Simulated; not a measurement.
# Cs4Sn2As4, r2SCAN: a self-consistent calculation at fixed positions

Program: an electronic-structure code (development build), plane waves with its own PAW datasets. The cell is a known structure type with other elements put in, at an estimated volume. It was generated, and needn't be a real material.

## Input

Lengths are in Å, energies in eV and positions fractional. Keys for the starting density, mixing and convergence are left out.

```yaml
crystal:
  lattice:
    - [0.0, 0.0, 6.82894]
    - [6.873208, -3.666301, 3.41447]
    - [6.873208, 3.666301, -3.41447]
  atoms:
    - { symbol: Cs, position: [0.3417, 0.0125, 0.6959] }
    - { symbol: Cs, position: [0.6583, 0.9875, 0.3041] }
    - { symbol: Cs, position: [0.1583, 0.6959, 0.0125] }
    - { symbol: Cs, position: [0.8417, 0.3041, 0.9875] }
    - { symbol: Sn, position: [0.25, 0.5, 0.5] }
    - { symbol: Sn, position: [0.75, 0.5, 0.5] }
    - { symbol: As, position: [0.3189, 0.7838, 0.4216] }
    - { symbol: As, position: [0.6811, 0.2162, 0.5784] }
    - { symbol: As, position: [0.1811, 0.4216, 0.7838] }
    - { symbol: As, position: [0.8189, 0.5784, 0.2162] }
kpoints:
  mp_grid: { grid: [4, 3, 3], shift: [0.5, 0.5, 0.5] }
magnetization:
  spin_polarized: false
scf:
  occupations: { method: cold, width: 0.0126 }
  lower_state_search: "off"
hamiltonian:
  pseudopotentials: { kind: paw }
  xc: r2scan
basis:
  ecutwfc: 500
```

## Result

- Free energy: -54284.3595 eV per cell, -5428.4359 eV per atom (its zero depends on the PAW datasets)
- Energy extrapolated to zero smearing: -54284.3595 eV per cell
- Valence electrons: 124
- k-points at the start of the run: 12
- Spin: not polarised

Electrons near each atom are the smooth valence density's integral over a sphere (radii in Å: Cs 1.40, Sn 1.40, As 1.40). The spheres may overlap, only waves up to 11 Å⁻¹ are summed, and the values aren't ionic charges.

| Atom | Electrons |
|---|---|
| Cs 1 | 6.71 |
| Cs 2 | 6.71 |
| Cs 3 | 6.71 |
| Cs 4 | 6.71 |
| Sn 5 | 12.41 |
| Sn 6 | 12.41 |
| As 7 | 14.18 |
| As 8 | 14.18 |
| As 9 | 14.18 |
| As 10 | 14.18 |

Long-wave Fourier components of the smooth valence density, as its integral over the cell times exp(-iG·r), in electrons:

| h k l | d, Å | Re | Im |
|---|---|---|---|
| 0 1 1 | 6.873 | 32.8 | 0.00 |
| 0 0 1 | 6.470 | -33.6 | 0.00 |
| 0 1 0 | 6.470 | -33.6 | 0.00 |
| 1 0 -2 | 4.042 | -26.5 | 0.00 |
| 1 1 1 | 4.042 | -26.5 | 0.00 |
| 1 2 0 | 4.042 | 26.5 | 0.00 |
| 1 -1 -1 | 4.042 | 26.5 | 0.00 |
| 0 1 2 | 3.886 | -21.3 | 0.00 |
| 0 2 1 | 3.886 | -21.3 | 0.00 |
| 0 1 -1 | 3.666 | -17.4 | 0.00 |
| 0 2 2 | 3.437 | -32.3 | 0.00 |
| 2 1 -1 | 3.414 | 41.5 | 0.00 |
| 0 0 2 | 3.235 | 10.8 | 0.00 |
| 0 2 0 | 3.235 | 10.8 | 0.00 |

This state isn't known to be the ground state.
